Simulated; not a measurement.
# V2O2, r2SCAN +U: a self-consistent calculation at fixed positions

Program: an electronic-structure code (development build), plane waves with its own PAW datasets. The cell is a known structure type with other elements put in, at an estimated volume. It was generated, and needn't be a real material.

## Input

Lengths are in Å, energies in eV and positions fractional. Keys for the starting density, mixing and convergence are left out.

```yaml
crystal:
  lattice:
    - [4.41596305, 2.20798153, 2.20798153]
    - [2.20798153, 4.41596305, 2.20798153]
    - [2.20798153, 2.20798153, 4.41596305]
  atoms:
    - { symbol: V, position: [0.0, 0.0, 0.0], spin: 3.0 }
    - { symbol: V, position: [0.5, 0.5, 0.5], spin: -3.0 }
    - { symbol: O, position: [0.25, 0.25, 0.25] }
    - { symbol: O, position: [0.75, 0.75, 0.75] }
kpoints:
  mp_grid: { grid: [7, 7, 7], shift: [0.5, 0.5, 0.5] }
magnetization:
  spin_polarized: true
scf:
  occupations: { method: gaussian, width: 0.0218 }
hamiltonian:
  pseudopotentials: { kind: paw }
  xc: r2scan
  hubbard:
    projectors: all-electron-ortho-atomic
    sites: [{ species: V, l: d, u_eff: 2.78 }]
basis:
  ecutwfc: 500
```

## Result

- Free energy: -6972.8667 eV per cell, -1743.2167 eV per atom (its zero depends on the PAW datasets)
- Energy extrapolated to zero smearing: -6972.8667 eV per cell
- Valence electrons: 38
- k-points at the start of the run: 44
- Spin: collinear
- Total spin moment of the cell: about 0.0 μB

Electrons near each atom are the smooth valence density's integral over a sphere (radii in Å: V 1.40, O 0.95). The spheres may overlap, only waves up to 11 Å⁻¹ are summed, and the values aren't ionic charges. The spin moments are the program's own, from other spheres that don't overlap.

| Atom | Electrons | Spin moment, μB |
|---|---|---|
| V 1 | 12.15 | 2.33 |
| V 2 | 12.15 | -2.33 |
| O 3 | 5.77 | 0.00 |
| O 4 | 5.77 | 0.00 |

Long-wave Fourier components of the smooth valence density, as its integral over the cell times exp(-iG·r), in electrons:

| h k l | d, Å | Re | Im |
|---|---|---|---|
| 2 2 2 | 2.550 | 6.84 | 0.00 |
| 0 1 1 | 2.550 | 6.83 | 0.00 |
| 1 0 1 | 2.550 | 6.83 | 0.00 |
| 1 1 0 | 2.550 | 6.83 | 0.00 |
| 1 1 2 | 2.208 | 19.9 | 0.00 |
| 1 2 1 | 2.208 | 19.9 | 0.00 |
| 2 1 1 | 2.208 | 19.9 | 0.00 |
| 2 3 3 | 1.561 | 12.2 | 0.00 |
| 3 2 3 | 1.561 | 12.2 | 0.00 |
| 3 3 2 | 1.561 | 12.2 | 0.00 |
| 0 1 -1 | 1.561 | 12.1 | 0.00 |
| 1 0 -1 | 1.561 | 12.1 | 0.00 |
| 1 -1 0 | 1.561 | 12.1 | 0.00 |
| 3 4 3 | 1.331 | 3.28 | 0.00 |

This state isn't known to be the ground state.
